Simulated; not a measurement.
# ThGa, PBE: a self-consistent calculation at fixed positions

Program: an electronic-structure code (development build), plane waves with its own PAW datasets. The cell is a known structure type with other elements put in, then strained and with its atoms displaced. It was generated, and needn't be a real material.

## Input

Lengths are in Å, energies in eV and positions fractional. Keys for the starting density, mixing and convergence are left out.

```yaml
crystal:
  lattice:
    - [0.029986, 3.018926, 3.028626]
    - [3.004283, -0.033679, 3.092292]
    - [2.988811, 3.06712, -0.018208]
  atoms:
    - { symbol: Th, position: [0.025324, 0.978244, 0.982247] }
    - { symbol: Ga, position: [0.525696, 0.451805, 0.484097] }
kpoints:
  mp_grid: { grid: [5, 5, 5], shift: [0.0, 0.0, 0.5] }
magnetization:
  spin_polarized: false
scf:
  occupations: { method: fermi_dirac }
  lower_state_search: "off"
hamiltonian:
  pseudopotentials: { kind: paw }
  xc: pbe
basis:
  ecutwfc: 420
```

## Result

- Free energy: -17017.1321 eV per cell, -8508.5661 eV per atom (its zero depends on the PAW datasets)
- Energy extrapolated to zero smearing: -17017.0868 eV per cell
- Valence electrons: 25
- k-points at the start of the run: 63
- Spin: not polarised

Electrons near each atom are the smooth valence density's integral over a sphere (radii in Å: Th 1.40, Ga 1.40). The spheres may overlap, only waves up to 11 Å⁻¹ are summed, and the values aren't ionic charges.

| Atom | Electrons |
|---|---|
| Th 1 | 8.48 |
| Ga 2 | 12.21 |

Long-wave Fourier components of the smooth valence density, as its integral over the cell times exp(-iG·r), in electrons:

| h k l | d, Å | Re | Im |
|---|---|---|---|
| 0 1 0 | 3.548 | -4.44 | -2.29 |
| 0 0 1 | 3.524 | -4.87 | -0.43 |
| 1 1 1 | 3.498 | -4.63 | -1.93 |
| 1 0 0 | 3.452 | -4.88 | 0.81 |
| 1 1 0 | 3.068 | 13.0 | 1.23 |
| 1 0 1 | 3.059 | 13.0 | -0.75 |
| 0 1 1 | 2.981 | 11.8 | 4.46 |
| 0 1 -1 | 2.196 | 8.85 | 1.53 |
| 1 2 1 | 2.155 | 7.67 | 4.09 |
| 1 1 2 | 2.140 | 8.25 | 2.71 |
| 2 1 1 | 2.138 | 8.68 | 0.47 |
| 1 -1 0 | 2.130 | 7.81 | -3.64 |
| 1 0 -1 | 2.122 | 8.31 | -2.24 |
| 1 2 0 | 1.865 | -5.16 | -2.72 |

This state isn't known to be the ground state.
